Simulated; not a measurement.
# Ag8Sc2, PBE: a self-consistent calculation at fixed positions

Program: an electronic-structure code (development build), plane waves with its own PAW datasets. The cell is disordered. It was generated, and needn't be a real material.

## Input

Lengths are in Å, energies in eV and positions fractional. Keys for the starting density, mixing and convergence are left out.

```yaml
crystal:
  lattice:
    - [6.080291, -0.111983, 0.437892]
    - [0.346729, 5.53515, -1.405383]
    - [0.819623, 0.415536, 5.507484]
  atoms:
    - { symbol: Ag, position: [0.730642, 0.599005, 0.643556] }
    - { symbol: Ag, position: [0.365273, 0.555722, 0.961936] }
    - { symbol: Ag, position: [0.369762, 0.115009, 0.617362] }
    - { symbol: Ag, position: [0.860386, 0.212908, 0.318501] }
    - { symbol: Ag, position: [0.053138, 0.757255, 0.33964] }
    - { symbol: Ag, position: [0.945206, 0.475836, 0.966926] }
    - { symbol: Ag, position: [0.65752, 0.82154, 0.22147] }
    - { symbol: Ag, position: [0.413133, 0.492164, 0.402712] }
    - { symbol: Sc, position: [0.312792, 0.084269, 0.116207] }
    - { symbol: Sc, position: [0.935148, 0.992024, 0.826868] }
kpoints:
  mp_grid: { grid: [3, 3, 4], shift: [0.5, 0.0, 0.5] }
magnetization:
  spin_polarized: false
scf:
  occupations: { method: fermi_dirac }
  lower_state_search: "off"
hamiltonian:
  pseudopotentials: { kind: paw }
  xc: pbe
basis:
  ecutwfc: 420
```

## Result

- Free energy: -64993.4928 eV per cell, -6499.3493 eV per atom (its zero depends on the PAW datasets)
- Energy extrapolated to zero smearing: -64993.3942 eV per cell
- Valence electrons: 174
- k-points at the start of the run: 18
- Spin: not polarised

Electrons near each atom are the smooth valence density's integral over a sphere (radii in Å: Ag 1.40, Sc 1.40). The spheres may overlap, only waves up to 11 Å⁻¹ are summed, and the values aren't ionic charges.

| Atom | Electrons |
|---|---|
| Ag 1 | 18.31 |
| Ag 2 | 18.27 |
| Ag 3 | 18.15 |
| Ag 4 | 18.23 |
| Ag 5 | 18.33 |
| Ag 6 | 18.27 |
| Ag 7 | 18.32 |
| Ag 8 | 18.24 |
| Sc 9 | 9.57 |
| Sc 10 | 9.53 |

Long-wave Fourier components of the smooth valence density, as its integral over the cell times exp(-iG·r), in electrons:

| h k l | d, Å | Re | Im |
|---|---|---|---|
| 1 0 0 | 5.942 | -0.91 | 5.41 |
| 0 1 0 | 5.635 | -21.3 | 12.5 |
| 0 0 1 | 5.372 | -5.80 | -21.4 |
| 1 0 1 | 4.517 | 16.0 | -9.59 |
| 0 1 -1 | 4.270 | -17.4 | 10.8 |
| 1 1 0 | 4.222 | -4.91 | -2.25 |
| 1 -1 0 | 3.968 | 16.3 | -2.25 |
| 1 -1 1 | 3.703 | 9.42 | 30.4 |
| 1 0 -1 | 3.605 | 6.84 | 0.35 |
| 0 1 1 | 3.594 | -0.53 | -4.30 |
| 1 1 1 | 3.369 | 5.87 | -17.6 |
| 1 1 -1 | 3.272 | -18.7 | 9.10 |
| 2 0 0 | 2.971 | 3.38 | 42.9 |
| 2 0 1 | 2.886 | -6.88 | -0.77 |

This state isn't known to be the ground state.
